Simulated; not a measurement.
# SnSb, PBE: a self-consistent calculation at fixed positions

Program: an electronic-structure code (development build), plane waves with its own PAW datasets. The cell matches entry 9008724 of the Crystallography Open Database, at 1.010 times its volume per atom.

## Input

Lengths are in Å, energies in eV and positions fractional. Keys for the starting density, mixing and convergence are left out.

```yaml
crystal:
  lattice:
    - [0.0, 3.075558, 3.075558]
    - [3.075558, 0.0, 3.075558]
    - [3.075558, 3.075558, 0.0]
  atoms:
    - { symbol: Sn, position: [0.0, 0.0, 0.0] }
    - { symbol: Sb, position: [0.5, 0.5, 0.5] }
kpoints:
  mp_grid: { grid: [5, 5, 5], shift: [0.0, 0.0, 0.0] }
magnetization:
  spin_polarized: false
scf:
  occupations: { method: fermi_dirac }
  lower_state_search: "off"
hamiltonian:
  pseudopotentials: { kind: paw }
  xc: pbe
basis:
  ecutwfc: 420
```

## Result

- Free energy: -12508.6919 eV per cell, -6254.3459 eV per atom (its zero depends on the PAW datasets)
- Energy extrapolated to zero smearing: -12508.6744 eV per cell
- Valence electrons: 29
- k-points at the start of the run: 10
- Spin: not polarised

Electrons near each atom are the smooth valence density's integral over a sphere (radii in Å: Sn 1.40, Sb 1.40). The spheres may overlap, only waves up to 11 Å⁻¹ are summed, and the values aren't ionic charges.

| Atom | Electrons |
|---|---|
| Sn 1 | 12.14 |
| Sb 2 | 13.06 |

Long-wave Fourier components of the smooth valence density, as its integral over the cell times exp(-iG·r), in electrons:

| h k l | d, Å | Re | Im |
|---|---|---|---|
| 0 0 1 | 3.551 | -0.81 | 0.00 |
| 0 1 0 | 3.551 | -0.81 | 0.00 |
| 1 0 0 | 3.551 | -0.81 | 0.00 |
| 1 1 1 | 3.551 | -0.81 | 0.00 |
| 0 1 1 | 3.076 | 17.3 | 0.00 |
| 1 0 1 | 3.076 | 17.3 | 0.00 |
| 1 1 0 | 3.076 | 17.3 | 0.00 |
| 0 1 -1 | 2.175 | 12.2 | 0.00 |
| 1 0 -1 | 2.175 | 12.2 | 0.00 |
| 1 1 2 | 2.175 | 12.2 | 0.00 |
| 1 2 1 | 2.175 | 12.2 | 0.00 |
| 1 -1 0 | 2.175 | 12.2 | 0.00 |
| 2 1 1 | 2.175 | 12.2 | 0.00 |
| 0 1 2 | 1.855 | -0.61 | 0.00 |

This state isn't known to be the ground state.
